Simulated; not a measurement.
# Y2Sb2Ni2, r2SCAN: a self-consistent calculation at fixed positions

Program: an electronic-structure code (development build), plane waves with its own PAW datasets. The cell is disordered. It was generated, and needn't be a real material.

## Input

Lengths are in Å, energies in eV and positions fractional. Keys for the starting density, mixing and convergence are left out.

```yaml
crystal:
  lattice:
    - [5.368664, -0.841446, 0.193126]
    - [-0.007349, 5.195718, 0.638329]
    - [0.526665, 0.193878, 4.640292]
  atoms:
    - { symbol: "Y", position: [0.531191, 0.818872, 0.138697] }
    - { symbol: "Y", position: [0.401568, 0.396866, 0.73288] }
    - { symbol: Sb, position: [0.054947, 0.987784, 0.142147] }
    - { symbol: Sb, position: [0.814122, 0.124139, 0.58847] }
    - { symbol: Ni, position: [0.215536, 0.87915, 0.650234] }
    - { symbol: Ni, position: [0.025895, 0.496269, 0.168214] }
kpoints:
  mp_grid: { grid: [4, 4, 4], shift: [0.5, 0.0, 0.0] }
magnetization:
  spin_polarized: false
scf:
  occupations: { method: fermi_dirac }
  lower_state_search: "off"
hamiltonian:
  pseudopotentials: { kind: paw }
  xc: r2scan
basis:
  ecutwfc: 500
```

## Result

- Free energy: -32407.4783 eV per cell, -5401.2464 eV per atom (its zero depends on the PAW datasets)
- Energy extrapolated to zero smearing: -32407.4054 eV per cell
- Valence electrons: 88
- k-points at the start of the run: 32
- Spin: not polarised

Electrons near each atom are the smooth valence density's integral over a sphere (radii in Å: Y 1.40, Sb 1.40, Ni 1.38). The spheres may overlap, only waves up to 11 Å⁻¹ are summed, and the values aren't ionic charges.

| Atom | Electrons |
|---|---|
| Y 1 | 9.10 |
| Y 2 | 8.97 |
| Sb 3 | 13.60 |
| Sb 4 | 13.43 |
| Ni 5 | 17.72 |
| Ni 6 | 17.60 |

Long-wave Fourier components of the smooth valence density, as the integral over the cell of the density times exp(-iG·r), in electrons:

| h k l | d, Å | Re | Im |
|---|---|---|---|
| 1 0 0 | 5.299 | 21.2 | -14.7 |
| 0 1 0 | 5.084 | 13.3 | 5.66 |
| 0 0 1 | 4.546 | 0.05 | -2.16 |
| 1 -1 0 | 4.044 | -12.0 | 1.97 |
| 1 0 1 | 3.780 | 11.2 | -18.0 |
| 0 1 1 | 3.756 | -6.80 | 15.2 |
| 1 1 0 | 3.381 | 14.3 | -4.00 |
| 1 0 -1 | 3.194 | -1.76 | 13.6 |
| 0 1 -1 | 3.112 | -13.6 | -6.93 |
| 1 1 1 | 3.076 | -21.5 | 20.5 |
| 1 -1 -1 | 3.052 | -4.38 | -1.82 |
| 1 -1 1 | 2.992 | 12.6 | 6.11 |
| 2 0 0 | 2.649 | 6.42 | -6.07 |
| 0 2 0 | 2.542 | 19.1 | 14.0 |

This state isn't known to be the ground state. Spin polarisation was switched off, and a magnetic state may lie much lower.
